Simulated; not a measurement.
# Ga2B2S5, a composed functional: a self-consistent calculation at fixed positions

Program: an electronic-structure code (development build), plane waves with its own PAW datasets. The cell is a crystal's, with a point defect. It was generated, and needn't be a real material.

## Input

Lengths are in Å, energies in eV and positions fractional. Keys for the starting density, mixing and convergence are left out.

```yaml
crystal:
  lattice:
    - [2.785394, 4.918077, -0.06952]
    - [-2.815639, 4.935539, 0.045602]
    - [-0.109124, -3.298838, 5.694185]
  atoms:
    - { symbol: Ga, position: [0.995352, 0.994685, 0.995706] }
    - { symbol: Ga, position: [0.495204, 0.498793, 0.500554] }
    - { symbol: B, position: [0.249437, 0.24828, 0.749809] }
    - { symbol: B, position: [0.735814, 0.757909, 0.244204] }
    - { symbol: S, position: [0.550634, 0.955809, 0.757757] }
    - { symbol: S, position: [0.255998, 0.547567, 0.74994] }
    - { symbol: S, position: [0.456484, 0.042688, 0.261594] }
    - { symbol: S, position: [0.757265, 0.438816, 0.254483] }
    - { symbol: S, position: [0.040488, 0.741292, 0.245289] }
kpoints:
  mp_grid: { grid: [4, 4, 3], shift: [0.0, 0.0, 0.5] }
magnetization:
  spin_polarized: false
scf:
  occupations: { method: fermi_dirac }
  lower_state_search: "off"
hamiltonian:
  pseudopotentials: { kind: paw }
  xc: { exchange: r2scan, correlation: pbe }
basis:
  ecutwfc: 500
```

## Result

- Free energy: -12422.2243 eV per cell, -1380.2471 eV per atom (its zero depends on the PAW datasets)
- Energy extrapolated to zero smearing: -12422.2039 eV per cell
- Valence electrons: 62
- k-points at the start of the run: 26
- Spin: not polarised

Electrons near each atom are the smooth valence density's integral over a sphere (radii in Å: Ga 1.40, B 1.15, S 1.32). The spheres may overlap, only waves up to 11 Å⁻¹ are summed, and the values aren't ionic charges.

| Atom | Electrons |
|---|---|
| Ga 1 | 11.96 |
| Ga 2 | 11.94 |
| B 3 | 3.27 |
| B 4 | 4.02 |
| S 5 | 5.73 |
| S 6 | 5.66 |
| S 7 | 5.85 |
| S 8 | 5.62 |
| S 9 | 5.76 |

Long-wave Fourier components of the smooth valence density, as its integral over the cell times exp(-iG·r), in electrons:

| h k l | d, Å | Re | Im |
|---|---|---|---|
| 0 0 1 | 5.683 | -0.03 | -4.45 |
| 1 1 -1 | 4.739 | 4.16 | 1.04 |
| 0 1 0 | 4.734 | 0.05 | 4.20 |
| 1 0 0 | 4.622 | -4.12 | -0.86 |
| 1 0 -1 | 4.290 | 12.5 | 4.38 |
| 1 1 0 | 4.256 | 12.4 | 4.94 |
| 0 1 -1 | 4.175 | 17.7 | 0.52 |
| 0 1 1 | 3.265 | 21.1 | 0.86 |
| 1 1 -2 | 3.231 | 24.5 | -1.80 |
| 1 0 1 | 3.143 | 24.5 | -1.94 |
| 1 0 -2 | 2.842 | 2.39 | 0.58 |
| 0 0 2 | 2.841 | 3.09 | 0.88 |
| 1 2 -1 | 2.841 | 14.7 | -1.63 |
| 2 1 -1 | 2.825 | 14.5 | 2.47 |

This state isn't known to be the ground state.
